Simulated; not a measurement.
# Ga3Nb, HSE06: a self-consistent calculation at fixed positions

Program: an electronic-structure code (development build), plane waves with its own PAW datasets. The cell is strained, with displaced atoms. It was generated, and needn't be a real material.

## Input

Lengths are in Å, energies in eV and positions fractional. Keys for the starting density, mixing and convergence are left out.

```yaml
crystal:
  lattice:
    - [-0.00672, 3.901601, -0.002823]
    - [3.905405, -0.00672, 0.004993]
    - [1.943586, 1.950695, -4.49702]
  atoms:
    - { symbol: Ga, position: [0.478923, 0.38419, 0.9995] }
    - { symbol: Nb, position: [0.958453, 0.018631, 0.029817] }
    - { symbol: Ga, position: [0.681469, 0.217456, 0.530814] }
    - { symbol: Ga, position: [0.300888, 0.786064, 0.506172] }
kpoints:
  mp_grid: { grid: [3, 3, 3], shift: [0, 0, 0] }
magnetization:
  spin_polarized: false
scf:
  occupations: { method: fermi_dirac }
hamiltonian:
  pseudopotentials: { kind: paw }
  xc: hse06
basis:
  ecutwfc: 420
```

## Result

The hybrid ran on the mesh above. Its free energy and density were then corrected to a 5×5×4 mesh, by adding the change that a PBE run showed between the two meshes.

- Free energy: -15904.2890 eV per cell, -3976.0723 eV per atom (its zero depends on the PAW datasets)
- Valence electrons: 52
- k-points at the start of the run: 14
- Spin: not polarised

Electrons near each atom are the smooth valence density's integral over a sphere (radii in Å: Ga 1.40, Nb 1.40). The spheres may overlap, only waves up to 11 Å⁻¹ are summed, and the values aren't ionic charges.

| Atom | Electrons |
|---|---|
| Ga 1 | 12.42 |
| Nb 2 | 11.42 |
| Ga 3 | 12.19 |
| Ga 4 | 12.18 |

Long-wave Fourier components of the smooth valence density, as its integral over the cell times exp(-iG·r), in electrons:

| h k l | d, Å | Re | Im |
|---|---|---|---|
| 0 0 1 | 4.498 | -1.28 | 0.75 |
| 0 1 0 | 3.586 | 4.90 | -7.68 |
| 1 0 1 | 3.581 | 4.09 | -1.08 |
| 0 1 1 | 3.579 | -2.39 | -8.77 |
| 1 0 0 | 3.578 | -9.26 | 0.40 |
| 1 -1 0 | 2.765 | -4.25 | -3.69 |
| 1 1 1 | 2.755 | -3.30 | 7.37 |
| 0 1 -1 | 2.381 | -5.57 | -5.43 |
| 1 0 2 | 2.379 | -6.37 | -1.03 |
| 1 0 -1 | 2.376 | 3.39 | 2.26 |
| 0 1 2 | 2.376 | -0.64 | -7.89 |
| 1 -1 1 | 2.358 | 26.8 | -4.22 |
| 1 -1 -1 | 2.353 | 25.4 | 0.95 |
| 1 1 0 | 2.350 | 22.7 | 7.15 |

This state isn't known to be the ground state.
